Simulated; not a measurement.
# SbIn, LDA: a self-consistent calculation at fixed positions

Program: an electronic-structure code (development build), plane waves with its own PAW datasets. The cell is a known structure type with other elements put in, at an estimated volume. It was generated, and needn't be a real material.

## Input

Lengths are in Å, energies in eV and positions fractional. Keys for the starting density, mixing and convergence are left out.

```yaml
crystal:
  lattice:
    - [2.09682, 3.631793, 0.0]
    - [-2.09682, 3.631793, 0.0]
    - [0.0, -2.421195, 3.763212]
  atoms:
    - { symbol: Sb, position: [0.0, 0.0, 0.0] }
    - { symbol: In, position: [0.5, 0.5, 0.5] }
kpoints:
  mp_grid: { grid: [5, 5, 5], shift: [0.0, 0.0, 0.5] }
magnetization:
  spin_polarized: false
scf:
  occupations: { method: fermi_dirac, width: 0.0101 }
  lower_state_search: "off"
hamiltonian:
  pseudopotentials: { kind: paw }
  xc: lda
basis:
  ecutwfc: 420
```

## Result

- Free energy: -11792.9446 eV per cell, -5896.4723 eV per atom (its zero depends on the PAW datasets)
- Energy extrapolated to zero smearing: -11792.9443 eV per cell
- Valence electrons: 28
- k-points at the start of the run: 19
- Spin: not polarised

Electrons near each atom are the smooth valence density's integral over a sphere (radii in Å: Sb 1.40, In 1.40). The spheres may overlap, only waves up to 11 Å⁻¹ are summed, and the values aren't ionic charges.

| Atom | Electrons |
|---|---|
| Sb 1 | 13.07 |
| In 2 | 11.41 |

Long-wave Fourier components of the smooth valence density, as its integral over the cell times exp(-iG·r), in electrons:

| h k l | d, Å | Re | Im |
|---|---|---|---|
| 0 0 1 | 3.763 | 1.51 | 0.00 |
| 0 1 0 | 3.457 | 1.45 | 0.00 |
| 1 1 -1 | 3.457 | 1.45 | 0.00 |
| 1 0 0 | 3.457 | 1.45 | 0.00 |
| 0 1 -1 | 3.054 | 16.6 | 0.00 |
| 1 0 -1 | 3.054 | 16.6 | 0.00 |
| 1 1 0 | 3.054 | 16.6 | 0.00 |
| 1 1 -2 | 2.229 | 12.1 | 0.00 |
| 0 1 1 | 2.229 | 12.1 | 0.00 |
| 1 0 1 | 2.229 | 12.1 | 0.00 |
| 1 2 -1 | 2.097 | 11.2 | 0.00 |
| 1 -1 0 | 2.097 | 11.2 | 0.00 |
| 2 1 -1 | 2.097 | 11.2 | 0.00 |
| 1 1 1 | 1.917 | 1.08 | 0.00 |

This state isn't known to be the ground state.
